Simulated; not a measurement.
# Ho2Au2Ge2, r2SCAN: a self-consistent calculation at fixed positions

Program: an electronic-structure code (development build), plane waves with its own PAW datasets. The cell matches entry 1510163 of the Crystallography Open Database, at 1.030 times its volume per atom.

## Input

Lengths are in Å, energies in eV and positions fractional. Keys for the starting density, mixing and convergence are left out.

```yaml
crystal:
  lattice:
    - [4.444223, 0.0, 0.0]
    - [-2.222111, 3.848812, 0.0]
    - [0.0, 0.0, 7.303632]
  atoms:
    - { symbol: Ho, position: [0.0, 0.0, 0.9628] }
    - { symbol: Ho, position: [0.0, 0.0, 0.4628] }
    - { symbol: Au, position: [0.3333, 0.6667, 0.25] }
    - { symbol: Au, position: [0.6666, 0.3333, 0.75] }
    - { symbol: Ge, position: [0.3333, 0.6667, 0.6705] }
    - { symbol: Ge, position: [0.6666, 0.3333, 0.1705] }
kpoints:
  mp_grid: { grid: [5, 5, 3], shift: [0.0, 0.0, 0.0] }
magnetization:
  spin_polarized: false
scf:
  occupations: { method: fermi_dirac, width: 0.0142 }
  lower_state_search: standard
hamiltonian:
  pseudopotentials: { kind: paw }
  xc: r2scan
basis:
  ecutwfc: 500
```

## Result

- Free energy: -57593.3409 eV per cell, -9598.8902 eV per atom (its zero depends on the PAW datasets)
- Energy extrapolated to zero smearing: -57593.3107 eV per cell
- Valence electrons: 108
- k-points at the start of the run: 24
- Spin: not polarised

Electrons near each atom are the smooth valence density's integral over a sphere (radii in Å: Ho 1.40, Au 1.40, Ge 1.40). The spheres may overlap, only waves up to 11 Å⁻¹ are summed, and the values aren't ionic charges.

| Atom | Electrons |
|---|---|
| Ho 1 | 18.89 |
| Ho 2 | 18.89 |
| Au 3 | 18.06 |
| Au 4 | 18.06 |
| Ge 5 | 13.07 |
| Ge 6 | 13.07 |

Long-wave Fourier components of the smooth valence density, as its integral over the cell times exp(-iG·r), in electrons:

| h k l | d, Å | Re | Im |
|---|---|---|---|
| 0 1 0 | 3.849 | 6.21 | 0.00 |
| 1 -1 0 | 3.849 | 6.20 | -0.01 |
| 1 0 0 | 3.849 | 6.20 | -0.01 |
| 0 0 2 | 3.652 | -11.6 | -4.32 |
| 0 1 1 | 3.405 | 6.71 | -8.66 |
| 0 1 -1 | 3.405 | -6.71 | -8.66 |
| 1 -1 1 | 3.405 | 6.71 | -8.66 |
| 1 -1 -1 | 3.405 | -6.71 | -8.66 |
| 1 0 1 | 3.405 | -6.71 | 8.66 |
| 1 0 -1 | 3.405 | 6.71 | 8.66 |
| 0 1 2 | 2.649 | 37.2 | 18.7 |
| 0 1 -2 | 2.649 | 37.2 | -18.7 |
| 1 -1 2 | 2.649 | 37.2 | 18.7 |
| 1 -1 -2 | 2.649 | 37.2 | -18.7 |

This state isn't known to be the ground state.
